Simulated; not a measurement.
# C4O8K4, LDA: a self-consistent calculation at fixed positions

Program: an electronic-structure code (development build), plane waves with its own PAW datasets. The cell is disordered. It was generated, and needn't be a real material.

## Input

Lengths are in Å, energies in eV and positions fractional. Keys for the starting density, mixing and convergence are left out.

```yaml
crystal:
  lattice:
    - [6.227142, -1.156769, -0.956557]
    - [0.824928, 5.827616, -0.839303]
    - [-0.718651, 0.797919, 6.419456]
  atoms:
    - { symbol: C, position: [0.998942, 0.570057, 0.529946] }
    - { symbol: C, position: [0.782321, 0.859207, 0.961324] }
    - { symbol: C, position: [0.617452, 0.898969, 0.164998] }
    - { symbol: C, position: [0.315169, 0.3541, 0.517429] }
    - { symbol: O, position: [0.687428, 0.605134, 0.514868] }
    - { symbol: O, position: [0.613661, 0.431815, 0.775194] }
    - { symbol: O, position: [0.849888, 0.560916, 0.95092] }
    - { symbol: O, position: [0.914219, 0.732798, 0.755394] }
    - { symbol: O, position: [0.004357, 0.898667, 0.495317] }
    - { symbol: O, position: [0.462345, 0.663546, 0.657999] }
    - { symbol: O, position: [0.868126, 0.424634, 0.709448] }
    - { symbol: O, position: [0.769974, 0.637844, 0.184182] }
    - { symbol: K, position: [0.221978, 0.734015, 0.19874] }
    - { symbol: K, position: [0.354742, 0.228201, 0.970283] }
    - { symbol: K, position: [0.931803, 0.228916, 0.22163] }
    - { symbol: K, position: [0.639824, 0.044111, 0.573534] }
kpoints:
  mp_grid: { grid: [3, 3, 3], shift: [0.5, 0.5, 0.5] }
magnetization:
  spin_polarized: false
scf:
  occupations: { method: fermi_dirac, width: 0.0197 }
  lower_state_search: "off"
hamiltonian:
  pseudopotentials: { kind: paw }
  xc: lda
basis:
  ecutwfc: 420
```

## Result

- Free energy: -11353.3135 eV per cell, -709.5821 eV per atom (its zero depends on the PAW datasets)
- Energy extrapolated to zero smearing: -11353.3093 eV per cell
- Valence electrons: 100
- k-points at the start of the run: 14
- Spin: not polarised

Electrons near each atom are the smooth valence density's integral over a sphere (radii in Å: C 1.06, O 0.95, K 1.40). The spheres may overlap, only waves up to 11 Å⁻¹ are summed, and the values aren't ionic charges.

| Atom | Electrons |
|---|---|
| C 1 | 3.10 |
| C 2 | 3.25 |
| C 3 | 3.24 |
| C 4 | 3.02 |
| O 5 | 5.29 |
| O 6 | 5.36 |
| O 7 | 5.45 |
| O 8 | 5.36 |
| O 9 | 5.32 |
| O 10 | 5.27 |
| O 11 | 5.43 |
| O 12 | 5.38 |
| K 13 | 7.87 |
| K 14 | 7.84 |
| K 15 | 7.94 |
| K 16 | 7.96 |

Long-wave Fourier components of the smooth valence density, as the integral over the cell of the density times exp(-iG·r), in electrons:

| h k l | d, Å | Re | Im |
|---|---|---|---|
| 0 0 1 | 6.249 | -4.63 | 7.03 |
| 1 0 0 | 6.152 | 5.24 | 22.5 |
| 0 1 0 | 5.939 | -13.6 | 12.5 |
| 1 0 -1 | 5.158 | 9.47 | 4.94 |
| 0 1 -1 | 4.398 | -2.83 | 5.75 |
| 1 -1 0 | 4.342 | 4.80 | -11.8 |
| 0 1 1 | 4.218 | -0.26 | -14.2 |
| 1 1 0 | 4.206 | -8.71 | -1.43 |
| 1 1 -1 | 3.910 | -5.66 | 1.37 |
| 1 -1 -1 | 3.879 | -10.6 | -11.5 |
| 1 0 1 | 3.878 | -8.09 | -9.54 |
| 1 -1 1 | 3.318 | 10.8 | -2.22 |
| 1 1 1 | 3.181 | -11.2 | -4.95 |
| 1 0 -2 | 3.163 | -8.58 | -7.41 |

This state isn't known to be the ground state.
